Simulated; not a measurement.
# K2H8Al2, r2SCAN: a self-consistent calculation at fixed positions

Program: an electronic-structure code (development build), plane waves with its own PAW datasets. The cell is strained, with displaced atoms. It was generated, and needn't be a real material.

## Input

Lengths are in Å, energies in eV and positions fractional. Keys for the starting density, mixing and convergence are left out.

```yaml
crystal:
  lattice:
    - [0.090983, 5.420986, 0.055561]
    - [5.600039, 0.090983, 0.001129]
    - [2.844198, 2.691352, -6.393899]
  atoms:
    - { symbol: K, position: [0.38422, 0.14761, 0.723394] }
    - { symbol: K, position: [0.606921, 0.884174, 0.244319] }
    - { symbol: H, position: [0.905762, 0.791092, 0.923197] }
    - { symbol: H, position: [0.278099, 0.176389, 0.427304] }
    - { symbol: H, position: [0.654551, 0.272236, 0.941199] }
    - { symbol: H, position: [0.78609, 0.412425, 0.391194] }
    - { symbol: H, position: [0.088304, 0.197853, 0.089055] }
    - { symbol: H, position: [0.671804, 0.807694, 0.595367] }
    - { symbol: H, position: [0.314262, 0.684581, 0.098953] }
    - { symbol: H, position: [0.211039, 0.61951, 0.586839] }
    - { symbol: Al, position: [0.861535, 0.654361, 0.742944] }
    - { symbol: Al, position: [0.134549, 0.386351, 0.244245] }
kpoints:
  mp_grid: { grid: [4, 4, 3], shift: [0.5, 0.0, 0.5] }
magnetization:
  spin_polarized: false
scf:
  occupations: { method: fermi_dirac }
  lower_state_search: "off"
hamiltonian:
  pseudopotentials: { kind: paw }
  xc: r2scan
basis:
  ecutwfc: 500
```

## Result

- Free energy: -4294.2262 eV per cell, -357.8522 eV per atom (its zero depends on the PAW datasets)
- Energy extrapolated to zero smearing: -4294.2262 eV per cell
- Valence electrons: 32
- k-points at the start of the run: 24
- Spin: not polarised

Electrons near each atom are the smooth valence density's integral over a sphere (radii in Å: K 1.40, H 0.66, Al 1.40). The spheres may overlap, only waves up to 11 Å⁻¹ are summed, and the values aren't ionic charges.

| Atom | Electrons |
|---|---|
| K 1 | 7.83 |
| K 2 | 7.84 |
| H 3 | 0.62 |
| H 4 | 0.65 |
| H 5 | 0.59 |
| H 6 | 0.64 |
| H 7 | 0.61 |
| H 8 | 0.65 |
| H 9 | 0.67 |
| H 10 | 0.63 |
| Al 11 | 1.81 |
| Al 12 | 1.95 |

Long-wave Fourier components of the smooth valence density, as the integral over the cell of the density times exp(-iG·r), in electrons:

| h k l | d, Å | Re | Im |
|---|---|---|---|
| 0 0 1 | 6.421 | -0.84 | -0.41 |
| 0 1 1 | 5.132 | 6.35 | 0.21 |
| 0 1 0 | 5.131 | 6.60 | -0.64 |
| 1 0 0 | 5.029 | -8.08 | -0.42 |
| 1 0 1 | 4.956 | 6.82 | 1.17 |
| 1 1 1 | 3.959 | -0.78 | 0.36 |
| 1 -1 0 | 3.830 | -0.29 | -0.02 |
| 0 1 2 | 3.401 | -5.52 | -1.15 |
| 0 1 -1 | 3.400 | -5.64 | 1.09 |
| 1 0 -1 | 3.393 | -3.99 | 0.94 |
| 1 1 0 | 3.392 | -12.2 | 0.88 |
| 1 1 2 | 3.348 | 12.1 | 1.45 |
| 1 0 2 | 3.326 | 4.43 | 1.71 |
| 1 -1 -1 | 3.311 | -11.9 | -0.53 |

This state isn't known to be the ground state.
